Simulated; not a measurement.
# LaSi2Ru2, a composed functional: a self-consistent calculation at fixed positions

Program: an electronic-structure code (development build), plane waves with its own PAW datasets. The cell is a known structure type with other elements put in, then strained and with its atoms displaced. It was generated, and needn't be a real material.

## Input

Lengths are in Å, energies in eV and positions fractional. Keys for the starting density, mixing and convergence are left out.

```yaml
crystal:
  lattice:
    - [-0.056775, 4.334559, -0.06965]
    - [4.092342, -0.056775, 0.039789]
    - [1.967873, 2.226258, -5.35784]
  atoms:
    - { symbol: La, position: [0.982658, 0.035777, 0.993242] }
    - { symbol: Si, position: [0.352265, 0.369732, 0.234855] }
    - { symbol: Si, position: [0.62161, 0.602966, 0.748859] }
    - { symbol: Ru, position: [0.76108, 0.229654, 0.468671] }
    - { symbol: Ru, position: [0.255803, 0.765646, 0.479804] }
kpoints:
  mp_grid: { grid: [5, 5, 4], shift: [0.5, 0.0, 0.5] }
magnetization:
  spin_polarized: false
scf:
  occupations: { method: gaussian, width: 0.1679 }
  lower_state_search: "off"
hamiltonian:
  pseudopotentials: { kind: paw }
  xc: { exchange: { rpbe: 0.12, rpw86: 0.88 }, correlation: lyp }
basis:
  ecutwfc: 420
```

## Result

- Free energy: -19422.5357 eV per cell, -3884.5071 eV per atom (its zero depends on the PAW datasets)
- Energy extrapolated to zero smearing: -19422.5076 eV per cell
- Valence electrons: 51
- k-points at the start of the run: 50
- Spin: not polarised

Electrons near each atom are the smooth valence density's integral over a sphere (radii in Å: La 1.40, Si 1.40, Ru 1.40). The spheres may overlap, only waves up to 11 Å⁻¹ are summed, and the values aren't ionic charges.

| Atom | Electrons |
|---|---|
| La 1 | 8.24 |
| Si 2 | 3.79 |
| Si 3 | 3.55 |
| Ru 4 | 15.22 |
| Ru 5 | 15.20 |

Long-wave Fourier components of the smooth valence density, as its integral over the cell times exp(-iG·r), in electrons:

| h k l | d, Å | Re | Im |
|---|---|---|---|
| 0 0 1 | 5.340 | -18.9 | -4.05 |
| 1 0 1 | 4.060 | 3.26 | 0.54 |
| 1 0 0 | 3.970 | 3.67 | 0.41 |
| 0 1 0 | 3.844 | 5.39 | -1.51 |
| 0 1 1 | 3.797 | -0.42 | -2.02 |
| 1 -1 0 | 3.014 | -13.2 | 2.64 |
| 1 1 1 | 2.936 | -12.8 | -2.13 |
| 1 0 2 | 2.795 | 3.61 | 0.63 |
| 0 1 -1 | 2.710 | 2.86 | -0.64 |
| 1 0 -1 | 2.708 | 3.59 | 0.45 |
| 0 0 2 | 2.670 | 17.7 | 5.56 |
| 1 -1 1 | 2.666 | 20.2 | 2.78 |
| 0 1 2 | 2.661 | 7.10 | 0.78 |
| 1 -1 -1 | 2.586 | 18.7 | -2.90 |

This state isn't known to be the ground state.
